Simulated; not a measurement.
# S2Tl4, a composed functional: a self-consistent calculation at fixed positions

Program: an electronic-structure code (development build), plane waves with its own PAW datasets. The cell matches entry 1537310 of the Crystallography Open Database, at 1.023 times its volume per atom.

## Input

Lengths are in Å, energies in eV and positions fractional. Keys for the starting density, mixing and convergence are left out.

```yaml
crystal:
  lattice:
    - [6.217816, 0.0, 0.0]
    - [-3.108908, 5.38479, 0.0]
    - [0.0, 0.0, 8.122464]
  atoms:
    - { symbol: S, position: [0.3333, 0.6667, 0.25] }
    - { symbol: S, position: [0.6666, 0.3333, 0.75] }
    - { symbol: Tl, position: [0.0, 0.0, 0.0] }
    - { symbol: Tl, position: [0.0, 0.0, 0.5] }
    - { symbol: Tl, position: [0.6667, 0.3333, 0.25] }
    - { symbol: Tl, position: [0.3334, 0.6667, 0.75] }
kpoints:
  mp_grid: { grid: [2, 2, 2], shift: [0, 0, 0] }
magnetization:
  spin_polarized: false
scf:
  occupations: { method: fermi_dirac, width: 0.0157 }
hamiltonian:
  pseudopotentials: { kind: paw }
  xc: { exchange: pbesol, correlation: pbesol, exx: { coeff: 0.166 } }
basis:
  ecutwfc: 420
```

## Result

The hybrid ran on the mesh above. Its free energy and density were then corrected to a 4×4×3 mesh, by adding the change that a PBEsol run showed between the two meshes.

- Free energy: -47068.0793 eV per cell, -7844.6799 eV per atom (its zero depends on the PAW datasets)
- Valence electrons: 64
- k-points at the start of the run: 6
- Spin: not polarised

Electrons near each atom are the smooth valence density's integral over a sphere (radii in Å: S 1.32, Tl 1.40). The spheres may overlap, only waves up to 11 Å⁻¹ are summed, and the values aren't ionic charges.

| Atom | Electrons |
|---|---|
| S 1 | 4.96 |
| S 2 | 4.96 |
| Tl 3 | 11.06 |
| Tl 4 | 11.06 |
| Tl 5 | 11.07 |
| Tl 6 | 11.07 |

Long-wave Fourier components of the smooth valence density, as its integral over the cell times exp(-iG·r), in electrons:

| h k l | d, Å | Re | Im |
|---|---|---|---|
| 0 1 0 | 5.385 | 5.24 | 0.00 |
| 1 0 0 | 5.385 | 5.23 | 0.00 |
| 1 -1 0 | 5.385 | 5.23 | 0.00 |
| 0 1 1 | 4.488 | -8.78 | 0.00 |
| 0 1 -1 | 4.488 | 8.78 | 0.00 |
| 1 0 1 | 4.488 | 8.79 | -0.01 |
| 1 0 -1 | 4.488 | -8.79 | 0.01 |
| 1 -1 1 | 4.488 | -8.79 | 0.01 |
| 1 -1 -1 | 4.488 | 8.79 | -0.01 |
| 0 0 2 | 4.061 | -7.92 | 0.00 |
| 0 1 2 | 3.242 | 25.3 | 0.00 |
| 0 1 -2 | 3.242 | 25.3 | 0.00 |
| 1 0 2 | 3.242 | 25.3 | 0.00 |
| 1 0 -2 | 3.242 | 25.3 | 0.00 |

This state isn't known to be the ground state.
